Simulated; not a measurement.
# Al2Sr3Si2, ωPBEh: a self-consistent calculation at fixed positions

Program: an electronic-structure code (development build), plane waves with its own PAW datasets. The cell is a known structure type with other elements put in, then strained and with its atoms displaced. It was generated, and needn't be a real material.

## Input

Lengths are in Å, energies in eV and positions fractional. Keys for the starting density, mixing and convergence are left out.

```yaml
crystal:
  lattice:
    - [-0.025614, 0.029871, 4.707548]
    - [4.065013, -0.013409, -0.02239]
    - [2.014742, 9.469673, -2.305436]
  atoms:
    - { symbol: Al, position: [0.440998, 0.049207, 0.877877] }
    - { symbol: Al, position: [0.576476, 0.915203, 0.148796] }
    - { symbol: Sr, position: [0.16017, 0.773224, 0.362912] }
    - { symbol: Sr, position: [0.83547, 0.199962, 0.63859] }
    - { symbol: Sr, position: [0.987794, 0.465045, 0.992849] }
    - { symbol: Si, position: [0.35431, 0.646916, 0.701708] }
    - { symbol: Si, position: [0.701876, 0.419745, 0.263117] }
kpoints:
  mp_grid: { grid: [2, 3, 1], shift: [0, 0, 0] }
magnetization:
  spin_polarized: false
scf:
  occupations: { method: fermi_dirac }
hamiltonian:
  pseudopotentials: { kind: paw }
  xc: wpbeh
basis:
  ecutwfc: 420
```

## Result

The hybrid ran on the mesh above. Its free energy and density were then corrected to a 4×5×2 mesh, by adding the change that a PBE run showed between the two meshes.

- Free energy: -12989.4715 eV per cell, -1855.6388 eV per atom (its zero depends on the PAW datasets)
- Valence electrons: 44
- k-points at the start of the run: 4
- Spin: not polarised

Electrons near each atom are the smooth valence density's integral over a sphere (radii in Å: Al 1.40, Sr 1.40, Si 1.40). The spheres may overlap, only waves up to 11 Å⁻¹ are summed, and the values aren't ionic charges.

| Atom | Electrons |
|---|---|
| Al 1 | 2.11 |
| Al 2 | 2.42 |
| Sr 3 | 8.13 |
| Sr 4 | 8.07 |
| Sr 5 | 8.07 |
| Si 6 | 3.25 |
| Si 7 | 3.55 |

Long-wave Fourier components of the smooth valence density, as its integral over the cell times exp(-iG·r), in electrons:

| h k l | d, Å | Re | Im |
|---|---|---|---|
| 0 0 1 | 9.491 | -0.59 | 0.06 |
| 0 0 2 | 4.745 | -0.44 | -0.36 |
| 1 0 0 | 4.582 | 8.92 | 1.22 |
| 1 0 -1 | 4.555 | 4.52 | 1.31 |
| 0 1 0 | 3.980 | -4.03 | -0.15 |
| 0 1 1 | 3.969 | 1.59 | -0.72 |
| 1 0 1 | 3.800 | -2.68 | 0.45 |
| 1 0 -2 | 3.754 | -2.87 | -1.52 |
| 0 1 -1 | 3.430 | -11.7 | -2.53 |
| 0 1 2 | 3.410 | -12.0 | -2.40 |
| 0 0 3 | 3.163 | 13.8 | 1.30 |
| 1 -1 -1 | 3.093 | 6.17 | 0.17 |
| 1 1 0 | 3.060 | 5.32 | -1.46 |
| 1 0 2 | 2.973 | 12.1 | 0.67 |

This state isn't known to be the ground state.
